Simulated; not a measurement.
# ZnY, LDA: a self-consistent calculation at fixed positions

Program: an electronic-structure code (development build), plane waves with its own PAW datasets. The cell matches entry 1541248 of the Crystallography Open Database, at 1.010 times its volume per atom.

## Input

Lengths are in Å, energies in eV and positions fractional. Keys for the starting density, mixing and convergence are left out.

```yaml
crystal:
  lattice:
    - [3.589527, 0.0, 0.0]
    - [0.0, 3.589527, 0.0]
    - [0.0, 0.0, 3.589527]
  atoms:
    - { symbol: Zn, position: [0.5, 0.5, 0.5] }
    - { symbol: "Y", position: [0.0, 0.0, 0.0] }
kpoints:
  mp_grid: { grid: [5, 5, 5], shift: [0.0, 0.0, 0.0] }
magnetization:
  spin_polarized: false
scf:
  occupations: { method: gaussian, width: 0.0977 }
  lower_state_search: "off"
hamiltonian:
  pseudopotentials: { kind: paw }
  xc: lda
basis:
  ecutwfc: 420
```

## Result

- Free energy: -6992.4344 eV per cell, -3496.2172 eV per atom (its zero depends on the PAW datasets)
- Energy extrapolated to zero smearing: -6992.4220 eV per cell
- Valence electrons: 23
- k-points at the start of the run: 10
- Spin: not polarised

Electrons near each atom are the smooth valence density's integral over a sphere (radii in Å: Zn 1.40, Y 1.40). The spheres may overlap, only waves up to 11 Å⁻¹ are summed, and the values aren't ionic charges.

| Atom | Electrons |
|---|---|
| Zn 1 | 11.21 |
| Y 2 | 8.91 |

Long-wave Fourier components of the smooth valence density, as its integral over the cell times exp(-iG·r), in electrons:

| h k l | d, Å | Re | Im |
|---|---|---|---|
| 0 0 1 | 3.590 | -3.00 | 0.00 |
| 0 1 0 | 3.590 | -3.00 | 0.00 |
| 1 0 0 | 3.590 | -3.00 | 0.00 |
| 0 1 1 | 2.538 | 11.8 | 0.00 |
| 0 1 -1 | 2.538 | 11.8 | 0.00 |
| 1 0 1 | 2.538 | 11.8 | 0.00 |
| 1 0 -1 | 2.538 | 11.8 | 0.00 |
| 1 1 0 | 2.538 | 11.8 | 0.00 |
| 1 -1 0 | 2.538 | 11.8 | 0.00 |
| 1 1 1 | 2.072 | -3.37 | 0.00 |
| 1 1 -1 | 2.072 | -3.37 | 0.00 |
| 1 -1 1 | 2.072 | -3.37 | 0.00 |
| 1 -1 -1 | 2.072 | -3.37 | 0.00 |
| 0 0 2 | 1.795 | 8.03 | 0.00 |

This state isn't known to be the ground state.
